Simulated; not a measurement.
# Cu2Al2O4, PBE: a self-consistent calculation at fixed positions

Program: an electronic-structure code (development build), plane waves with its own PAW datasets. The cell is strained, with displaced atoms. It was generated, and needn't be a real material.

## Input

Lengths are in Å, energies in eV and positions fractional. Keys for the starting density, mixing and convergence are left out.

```yaml
crystal:
  lattice:
    - [2.879138, 0.073515, -0.043468]
    - [-1.375903, 2.46474, -0.023694]
    - [-0.173819, -0.209759, 11.590381]
  atoms:
    - { symbol: Cu, position: [0.322307, 0.768982, 0.249767] }
    - { symbol: Cu, position: [0.677341, 0.313458, 0.744653] }
    - { symbol: Al, position: [0.916676, 0.96574, 0.000659] }
    - { symbol: Al, position: [0.995683, 0.028764, 0.507351] }
    - { symbol: O, position: [0.336948, 0.705693, 0.09492] }
    - { symbol: O, position: [0.643882, 0.288087, 0.589378] }
    - { symbol: O, position: [0.29016, 0.645961, 0.417772] }
    - { symbol: O, position: [0.580261, 0.241906, 0.920114] }
kpoints:
  mp_grid: { grid: [7, 7, 2], shift: [0.0, 0.0, 0.5] }
magnetization:
  spin_polarized: false
scf:
  occupations: { method: fermi_dirac }
  lower_state_search: "off"
hamiltonian:
  pseudopotentials: { kind: paw }
  xc: pbe
basis:
  ecutwfc: 420
```

## Result

- Free energy: -16600.5840 eV per cell, -2075.0730 eV per atom (its zero depends on the PAW datasets)
- Energy extrapolated to zero smearing: -16600.5835 eV per cell
- Valence electrons: 68
- k-points at the start of the run: 49
- Spin: not polarised

Electrons near each atom are the smooth valence density's integral over a sphere (radii in Å: Cu 1.40, Al 1.40, O 0.95). The spheres may overlap, only waves up to 11 Å⁻¹ are summed, and the values aren't ionic charges.

| Atom | Electrons |
|---|---|
| Cu 1 | 18.80 |
| Cu 2 | 18.76 |
| Al 3 | 3.69 |
| Al 4 | 3.77 |
| O 5 | 5.83 |
| O 6 | 5.90 |
| O 7 | 5.80 |
| O 8 | 5.83 |

Long-wave Fourier components of the smooth valence density, as the integral over the cell of the density times exp(-iG·r), in electrons:

| h k l | d, Å | Re | Im |
|---|---|---|---|
| 0 0 1 | 11.581 | -0.66 | -0.19 |
| 0 0 2 | 5.790 | -20.9 | -2.11 |
| 0 0 3 | 3.860 | 1.24 | 0.24 |
| 0 0 4 | 2.895 | 19.5 | 3.37 |
| 1 0 0 | 2.548 | -20.5 | -2.12 |
| 1 0 -1 | 2.511 | 28.5 | 0.61 |
| 0 1 0 | 2.498 | -7.46 | 0.07 |
| 1 0 1 | 2.466 | -31.4 | -2.08 |
| 0 1 -1 | 2.460 | -30.2 | 5.95 |
| 1 -1 0 | 2.440 | -30.0 | -5.91 |
| 0 1 1 | 2.424 | 34.5 | -4.52 |
| 1 -1 -1 | 2.391 | -19.7 | -4.32 |
| 1 -1 1 | 2.384 | 20.4 | 3.83 |
| 1 0 -2 | 2.370 | 5.40 | -1.44 |

This state isn't known to be the ground state.
